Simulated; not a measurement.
# Bi2O4ClEu, PBE: a self-consistent calculation at fixed positions

Program: an electronic-structure code (development build), plane waves with its own PAW datasets. The cell is a slab in vacuum. It was generated, and needn't be a real material.

## Input

Lengths are in Å, energies in eV and positions fractional. Keys for the starting density, mixing and convergence are left out.

```yaml
crystal:
  lattice:
    - [8.794533, 0.0, 0.0]
    - [0.00912, 3.825768, 0.0]
    - [0.0, 0.0, 13.985578]
  atoms:
    - { symbol: Bi, position: [0.716632, 0.50265, 0.205494] }
    - { symbol: Bi, position: [0.274612, 0.490518, 0.205446] }
    - { symbol: O, position: [0.842162, 0.503356, 0.065663] }
    - { symbol: O, position: [0.836943, 0.988041, 0.207613] }
    - { symbol: O, position: [0.152893, 0.509159, 0.065229] }
    - { symbol: O, position: [0.147957, 0.000189, 0.204584] }
    - { symbol: Cl, position: [0.492336, 0.022628, 0.065419] }
    - { symbol: Eu, position: [0.989977, 0.977053, 0.065793] }
kpoints:
  mp_grid: { grid: [2, 5, 1], shift: [0.5, 0.5, 0.0] }
magnetization:
  spin_polarized: false
scf:
  occupations: { method: fermi_dirac }
  lower_state_search: "off"
hamiltonian:
  pseudopotentials: { kind: paw }
  xc: pbe
basis:
  ecutwfc: 420
```

## Result

- Free energy: -36904.0193 eV per cell, -4613.0024 eV per atom (its zero depends on the PAW datasets)
- Energy extrapolated to zero smearing: -36903.6379 eV per cell
- Valence electrons: 78
- k-points at the start of the run: 5
- Spin: not polarised

Electrons near each atom are the smooth valence density's integral over a sphere (radii in Å: Bi 1.40, O 0.95, Cl 1.28, Eu 1.40). The spheres may overlap, only waves up to 11 Å⁻¹ are summed, and the values aren't ionic charges.

| Atom | Electrons |
|---|---|
| Bi 1 | 12.70 |
| Bi 2 | 12.67 |
| O 3 | 5.60 |
| O 4 | 5.63 |
| O 5 | 5.57 |
| O 6 | 5.61 |
| Cl 7 | 6.09 |
| Eu 8 | 14.79 |

Long-wave Fourier components of the smooth valence density, as the integral over the cell of the density times exp(-iG·r), in electrons:

| h k l | d, Å | Re | Im |
|---|---|---|---|
| 0 0 1 | 13.986 | 43.6 | -53.2 |
| 1 0 0 | 8.794 | 17.1 | 0.91 |
| 1 0 1 | 7.445 | 14.7 | -7.35 |
| 1 0 -1 | 7.445 | 13.6 | 8.56 |
| 0 0 2 | 6.993 | -9.40 | -43.9 |
| 1 0 2 | 5.473 | 8.26 | -11.4 |
| 1 0 -2 | 5.473 | 7.34 | 11.7 |
| 0 0 3 | 4.662 | -14.7 | -5.54 |
| 2 0 0 | 4.397 | -10.3 | 0.45 |
| 2 0 1 | 4.195 | 4.93 | 18.0 |
| 2 0 -1 | 4.195 | 6.08 | -15.6 |
| 1 0 3 | 4.119 | 3.00 | -10.8 |
| 1 0 -3 | 4.119 | 2.41 | 11.2 |
| 0 1 0 | 3.826 | -3.31 | 1.35 |

This state isn't known to be the ground state. Spin polarisation was switched off, and a magnetic state may lie much lower.
